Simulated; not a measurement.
# CdHgO2, PBE: a self-consistent calculation at fixed positions

Program: an electronic-structure code (development build), plane waves with its own PAW datasets. The cell matches entry 2002689 of the Crystallography Open Database, at 0.980 times its volume per atom.

## Input

Lengths are in Å, energies in eV and positions fractional. Keys for the starting density, mixing and convergence are left out.

```yaml
crystal:
  lattice:
    - [2.946269, 1.714229, 0.0]
    - [2.946269, -1.714229, 0.0]
    - [0.128329, 0.0, -5.834516]
  atoms:
    - { symbol: Cd, position: [0.0, 0.0, 0.0] }
    - { symbol: Hg, position: [0.5, 0.5, 0.5] }
    - { symbol: O, position: [0.3343, 0.3343, 0.2067] }
    - { symbol: O, position: [0.6657, 0.6657, 0.7933] }
kpoints:
  mp_grid: { grid: [6, 6, 3], shift: [0.5, 0.5, 0.0] }
magnetization:
  spin_polarized: false
scf:
  occupations: { method: fermi_dirac }
  lower_state_search: "off"
hamiltonian:
  pseudopotentials: { kind: paw }
  xc: pbe
basis:
  ecutwfc: 420
```

## Result

- Free energy: -23200.4441 eV per cell, -5800.1110 eV per atom (its zero depends on the PAW datasets)
- Energy extrapolated to zero smearing: -23200.4438 eV per cell
- Valence electrons: 52
- k-points at the start of the run: 33
- Spin: not polarised

Electrons near each atom are the smooth valence density's integral over a sphere (radii in Å: Cd 1.40, Hg 1.40, O 0.95). The spheres may overlap, only waves up to 11 Å⁻¹ are summed, and the values aren't ionic charges.

| Atom | Electrons |
|---|---|
| Cd 1 | 18.73 |
| Hg 2 | 18.80 |
| O 3 | 5.63 |
| O 4 | 5.63 |

Long-wave Fourier components of the smooth valence density, as its integral over the cell times exp(-iG·r), in electrons:

| h k l | d, Å | Re | Im |
|---|---|---|---|
| 0 0 1 | 5.835 | 3.37 | 0.00 |
| 0 1 0 | 2.963 | -3.43 | 0.00 |
| 1 0 0 | 2.963 | -3.43 | 0.00 |
| 1 1 0 | 2.946 | 21.2 | 0.00 |
| 0 0 2 | 2.917 | 17.8 | 0.00 |
| 0 1 1 | 2.654 | 15.6 | 0.00 |
| 1 0 1 | 2.654 | 15.6 | 0.00 |
| 1 1 1 | 2.653 | 6.96 | 0.00 |
| 0 1 -1 | 2.630 | 28.9 | 0.00 |
| 1 0 -1 | 2.630 | 28.9 | 0.00 |
| 1 1 -1 | 2.607 | -6.49 | 0.00 |
| 1 1 2 | 2.096 | 24.1 | 0.00 |
| 0 1 2 | 2.091 | 1.29 | 0.00 |
| 1 0 2 | 2.091 | 1.29 | 0.00 |

This state isn't known to be the ground state.
